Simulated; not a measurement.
# K2S4Lu2, a composed functional: a self-consistent calculation at fixed positions

Program: an electronic-structure code (development build), plane waves with its own PAW datasets. The cell is a known structure type with other elements put in, then strained and with its atoms displaced. It was generated, and needn't be a real material.

## Input

Lengths are in Å, energies in eV and positions fractional. Keys for the starting density, mixing and convergence are left out.

```yaml
crystal:
  lattice:
    - [3.389717, 0.010122, -0.051473]
    - [-1.686092, 2.931891, 0.027366]
    - [-0.252038, 0.009215, 16.903536]
  atoms:
    - { symbol: K, position: [0.958056, 0.892125, 0.97589] }
    - { symbol: K, position: [0.949043, 0.070092, 0.480218] }
    - { symbol: S, position: [0.361827, 0.755389, 0.158155] }
    - { symbol: S, position: [0.727983, 0.339435, 0.651529] }
    - { symbol: S, position: [0.256126, 0.638272, 0.335404] }
    - { symbol: S, position: [0.667832, 0.293911, 0.833474] }
    - { symbol: Lu, position: [0.966292, 0.025956, 0.256907] }
    - { symbol: Lu, position: [0.989446, 0.996043, 0.732333] }
kpoints:
  mp_grid: { grid: [6, 6, 1], shift: [0.0, 0.0, 0.5] }
magnetization:
  spin_polarized: false
scf:
  occupations: { method: fermi_dirac }
  lower_state_search: "off"
hamiltonian:
  pseudopotentials: { kind: paw }
  xc:
    exchange: { pbe: { weight: 1.0, kappa: 1.125, mu: 0.267 } }
    correlation: lda
basis:
  ecutwfc: 420
```

## Result

- Free energy: -36652.3773 eV per cell, -4581.5472 eV per atom (its zero depends on the PAW datasets)
- Energy extrapolated to zero smearing: -36652.3738 eV per cell
- Valence electrons: 92
- k-points at the start of the run: 20
- Spin: not polarised

Electrons near each atom are the smooth valence density's integral over a sphere (radii in Å: K 1.40, S 1.32, Lu 1.40). The spheres may overlap, only waves up to 11 Å⁻¹ are summed, and the values aren't ionic charges.

| Atom | Electrons |
|---|---|
| K 1 | 7.88 |
| K 2 | 7.89 |
| S 3 | 5.57 |
| S 4 | 5.86 |
| S 5 | 5.92 |
| S 6 | 5.62 |
| Lu 7 | 23.58 |
| Lu 8 | 23.51 |

Long-wave Fourier components of the smooth valence density, as its integral over the cell times exp(-iG·r), in electrons:

| h k l | d, Å | Re | Im |
|---|---|---|---|
| 0 0 1 | 16.898 | -4.05 | 0.00 |
| 0 0 2 | 8.449 | -40.4 | 0.62 |
| 0 0 3 | 5.633 | 9.53 | 1.97 |
| 0 0 4 | 4.224 | 38.1 | 10.4 |
| 0 0 5 | 3.380 | -13.2 | -1.79 |
| 1 0 0 | 2.943 | 39.9 | 7.90 |
| 0 1 0 | 2.937 | 38.5 | -1.48 |
| 1 -1 0 | 2.928 | 33.0 | 8.21 |
| 1 0 -1 | 2.912 | 1.88 | -1.12 |
| 1 -1 -1 | 2.898 | -13.7 | -7.13 |
| 0 1 1 | 2.894 | 2.28 | 5.41 |
| 0 1 -1 | 2.893 | -5.91 | 5.83 |
| 1 0 1 | 2.887 | -9.48 | -0.14 |
| 1 -1 1 | 2.872 | 10.5 | -4.22 |

This state isn't known to be the ground state.
